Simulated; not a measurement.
# AlOs2Tm, r2SCAN: a self-consistent calculation at fixed positions

Program: an electronic-structure code (development build), plane waves with its own PAW datasets. The system is an isolated atom, molecule or cluster in a periodic box.

## Input

Lengths are in Å, energies in eV and positions fractional. Keys for the starting density, mixing and convergence are left out.

```yaml
crystal:
  lattice:
    - [14.182069, 0.0, 0.0]
    - [0.0, 13.532849, 0.0]
    - [0.0, 0.0, 14.095932]
  atoms:
    - { symbol: Al, position: [0.462867241, 0.528751921, 0.607644948] }
    - { symbol: Os, position: [0.389972025, 0.408680407, 0.517124976], spin: 2 }
    - { symbol: Os, position: [0.610027975, 0.591319593, 0.559240529], spin: 2 }
    - { symbol: Tm, position: [0.471808069, 0.575119963, 0.392355052], spin: 2 }
kpoints:
  mp_grid: { grid: [1, 1, 1], shift: [0.0, 0.0, 0.0] }
magnetization:
  spin_polarized: true
scf:
  occupations: { method: fermi_dirac }
hamiltonian:
  pseudopotentials: { kind: paw }
  xc: r2scan
basis:
  ecutwfc: 500
```

## Result

- Free energy: -36244.4335 eV per cell, -9061.1084 eV per atom (its zero depends on the PAW datasets)
- Energy extrapolated to zero smearing: -36244.3493 eV per cell
- Valence electrons: 58
- k-points at the start of the run: 1
- Spin: collinear
- Total spin moment of the cell: about 6.8 μB

Electrons near each atom are the smooth valence density's integral over a sphere (radii in Å: Al 1.40, Os 1.40, Tm 1.40). The spheres may overlap, only waves up to 11 Å⁻¹ are summed, and the values aren't ionic charges. The spin moments are the program's own, from other spheres that don't overlap.

| Atom | Electrons | Spin moment, μB |
|---|---|---|
| Al 1 | 2.34 | -0.02 |
| Os 2 | 14.52 | 1.56 |
| Os 3 | 14.48 | 1.73 |
| Tm 4 | 20.70 | 1.31 |

Long-wave Fourier components of the smooth valence density, as its integral over the cell times exp(-iG·r), in electrons:

| h k l | d, Å | Re | Im |
|---|---|---|---|
| 1 0 0 | 14.182 | -48.8 | -4.58 |
| 0 0 1 | 14.096 | -49.7 | -4.72 |
| 0 1 0 | 13.533 | -48.8 | 10.5 |
| 1 0 1 | 9.998 | 36.9 | 10.3 |
| 1 0 -1 | 9.998 | 45.7 | -2.14 |
| 1 1 0 | 9.791 | 32.5 | -6.06 |
| 1 -1 0 | 9.791 | 49.9 | 14.2 |
| 0 1 1 | 9.762 | 45.4 | -3.08 |
| 0 1 -1 | 9.762 | 38.0 | -12.0 |
| 1 1 1 | 8.041 | -26.7 | -5.21 |
| 1 1 -1 | 8.041 | -26.1 | 12.8 |
| 1 -1 1 | 8.041 | -35.5 | -13.3 |
| 1 -1 -1 | 8.041 | -51.0 | -8.59 |
| 2 0 0 | 7.091 | 27.1 | 8.24 |

A later search on this cell and these settings reached a state 7.2 meV per atom lower, so the state above isn't the ground state.
